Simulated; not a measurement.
# Cd2C2O6, ωPBEh: a self-consistent calculation at fixed positions

Program: an electronic-structure code (development build), plane waves with its own PAW datasets. The cell is strained, with displaced atoms. It was generated, and needn't be a real material.

## Input

Lengths are in Å, energies in eV and positions fractional. Keys for the starting density, mixing and convergence are left out.

```yaml
crystal:
  lattice:
    - [2.499126, 4.328445, 8.1e-05]
    - [-2.505651, 4.332212, -0.002378]
    - [-2.500761, 1.443859, 5.536817]
  atoms:
    - { symbol: Cd, position: [0.972438, 0.994286, 0.991091] }
    - { symbol: Cd, position: [0.492646, 0.999121, 0.49162] }
    - { symbol: C, position: [0.266987, 0.510247, 0.738514] }
    - { symbol: C, position: [0.753005, 0.482947, 0.281873] }
    - { symbol: O, position: [0.495224, 0.259463, 0.742968] }
    - { symbol: O, position: [0.267839, 0.764353, 0.73534] }
    - { symbol: O, position: [0.982516, 0.523156, 0.721508] }
    - { symbol: O, position: [0.540784, 0.722868, 0.270213] }
    - { symbol: O, position: [0.705829, 0.273763, 0.231388] }
    - { symbol: O, position: [0.048915, 0.453348, 0.258618] }
kpoints:
  mp_grid: { grid: [3, 3, 2], shift: [0, 0, 0] }
magnetization:
  spin_polarized: false
scf:
  occupations: { method: fermi_dirac, width: 0.0128 }
hamiltonian:
  pseudopotentials: { kind: paw }
  xc: wpbeh
basis:
  ecutwfc: 420
```

## Result

The hybrid ran on the mesh above. Its free energy and density were then corrected to a 4×5×3 mesh, by adding the change that a PBE run showed between the two meshes.

- Free energy: -20414.5481 eV per cell, -2041.4548 eV per atom (its zero depends on the PAW datasets)
- Valence electrons: 84
- k-points at the start of the run: 10
- Spin: not polarised

Electrons near each atom are the smooth valence density's integral over a sphere (radii in Å: Cd 1.40, C 1.06, O 0.95). The spheres may overlap, only waves up to 11 Å⁻¹ are summed, and the values aren't ionic charges.

| Atom | Electrons |
|---|---|
| Cd 1 | 18.42 |
| Cd 2 | 18.74 |
| C 3 | 6.08 |
| C 4 | 6.21 |
| O 5 | 6.14 |
| O 6 | 6.02 |
| O 7 | 5.83 |
| O 8 | 6.28 |
| O 9 | 5.92 |
| O 10 | 5.83 |

Long-wave Fourier components of the smooth valence density, as its integral over the cell times exp(-iG·r), in electrons:

| h k l | d, Å | Re | Im |
|---|---|---|---|
| 0 0 1 | 5.538 | -3.01 | 0.07 |
| 0 1 1 | 4.194 | -1.00 | 0.67 |
| 1 0 0 | 4.191 | -2.49 | 2.04 |
| 1 1 0 | 4.191 | -0.20 | 2.36 |
| 0 1 0 | 3.846 | 14.3 | -0.26 |
| 1 0 -1 | 3.839 | 16.0 | 1.81 |
| 1 1 1 | 3.839 | 18.1 | 7.23 |
| 1 0 1 | 2.999 | 38.1 | 5.34 |
| 1 1 -1 | 2.998 | 39.3 | 2.05 |
| 0 1 2 | 2.998 | 38.8 | 4.87 |
| 0 0 2 | 2.769 | -3.16 | 1.13 |
| 0 1 -1 | 2.639 | 3.31 | -2.23 |
| 1 1 2 | 2.636 | 1.54 | 1.08 |
| 1 0 -2 | 2.636 | 2.70 | 2.96 |

This state isn't known to be the ground state.
